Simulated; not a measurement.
# Pb4Te2O10, r2SCAN: a self-consistent calculation at fixed positions

Program: an electronic-structure code (development build), plane waves with its own PAW datasets. The cell is strained, with displaced atoms. It was generated, and needn't be a real material.

## Input

Lengths are in Å, energies in eV and positions fractional. Keys for the starting density, mixing and convergence are left out.

```yaml
crystal:
  lattice:
    - [-0.287465, 5.998616, -0.127484]
    - [3.634324, -3.30402, 5.30434]
    - [3.884005, 2.924941, -5.501282]
  atoms:
    - { symbol: Pb, position: [0.33551, 0.677008, 0.979508] }
    - { symbol: Pb, position: [0.67798, 0.822603, 0.503189] }
    - { symbol: Pb, position: [0.674202, 0.357808, 0.98754] }
    - { symbol: Pb, position: [0.35582, 0.200627, 0.489027] }
    - { symbol: Te, position: [0.989316, 0.991733, 0.988406] }
    - { symbol: Te, position: [0.009771, 0.501415, 0.516331] }
    - { symbol: O, position: [0.23653, 0.023954, 0.126019] }
    - { symbol: O, position: [0.387455, 0.491919, 0.354885] }
    - { symbol: O, position: [0.746986, 0.982944, 0.858883] }
    - { symbol: O, position: [0.653942, 0.519347, 0.608621] }
    - { symbol: O, position: [0.710963, 0.805131, 0.123305] }
    - { symbol: O, position: [0.032373, 0.708314, 0.383192] }
    - { symbol: O, position: [0.240249, 0.203466, 0.881285] }
    - { symbol: O, position: [0.929707, 0.291566, 0.630942] }
    - { symbol: O, position: [0.149943, 0.753616, 0.756061] }
    - { symbol: O, position: [0.856591, 0.230359, 0.236341] }
kpoints:
  mp_grid: { grid: [4, 3, 3], shift: [0.5, 0.0, 0.0] }
magnetization:
  spin_polarized: false
scf:
  occupations: { method: fermi_dirac, width: 0.0487 }
  lower_state_search: "off"
hamiltonian:
  pseudopotentials: { kind: paw }
  xc: r2scan
basis:
  ecutwfc: 500
```

## Result

- Free energy: -67349.8327 eV per cell, -4209.3645 eV per atom (its zero depends on the PAW datasets)
- Energy extrapolated to zero smearing: -67349.8327 eV per cell
- Valence electrons: 148
- k-points at the start of the run: 18
- Spin: not polarised

Electrons near each atom are the smooth valence density's integral over a sphere (radii in Å: Pb 1.40, Te 1.40, O 0.95). The spheres may overlap, only waves up to 11 Å⁻¹ are summed, and the values aren't ionic charges.

| Atom | Electrons |
|---|---|
| Pb 1 | 11.79 |
| Pb 2 | 11.93 |
| Pb 3 | 11.76 |
| Pb 4 | 11.90 |
| Te 5 | 15.30 |
| Te 6 | 14.69 |
| O 7 | 5.69 |
| O 8 | 5.65 |
| O 9 | 5.69 |
| O 10 | 5.74 |
| O 11 | 5.78 |
| O 12 | 5.61 |
| O 13 | 5.82 |
| O 14 | 5.77 |
| O 15 | 5.76 |
| O 16 | 5.66 |

Long-wave Fourier components of the smooth valence density, as the integral over the cell of the density times exp(-iG·r), in electrons:

| h k l | d, Å | Re | Im |
|---|---|---|---|
| 0 0 1 | 6.359 | 0.44 | 3.79 |
| 0 1 0 | 5.900 | -2.18 | 1.59 |
| 0 1 -1 | 5.326 | 24.7 | 2.21 |
| 1 -1 1 | 5.319 | 8.64 | -2.19 |
| 1 0 0 | 5.105 | 12.4 | 3.49 |
| 1 -1 0 | 4.912 | 7.90 | 0.72 |
| 1 0 1 | 4.451 | -1.90 | 1.43 |
| 0 1 1 | 3.735 | 23.3 | -0.31 |
| 1 0 -1 | 3.634 | -0.95 | -4.63 |
| 1 -2 1 | 3.588 | -1.77 | 6.49 |
| 1 -1 2 | 3.564 | 6.93 | 0.01 |
| 0 1 -2 | 3.311 | -2.40 | 0.12 |
| 1 1 0 | 3.283 | 4.17 | 0.52 |
| 1 -1 -1 | 3.211 | 8.08 | 5.56 |

This state isn't known to be the ground state.
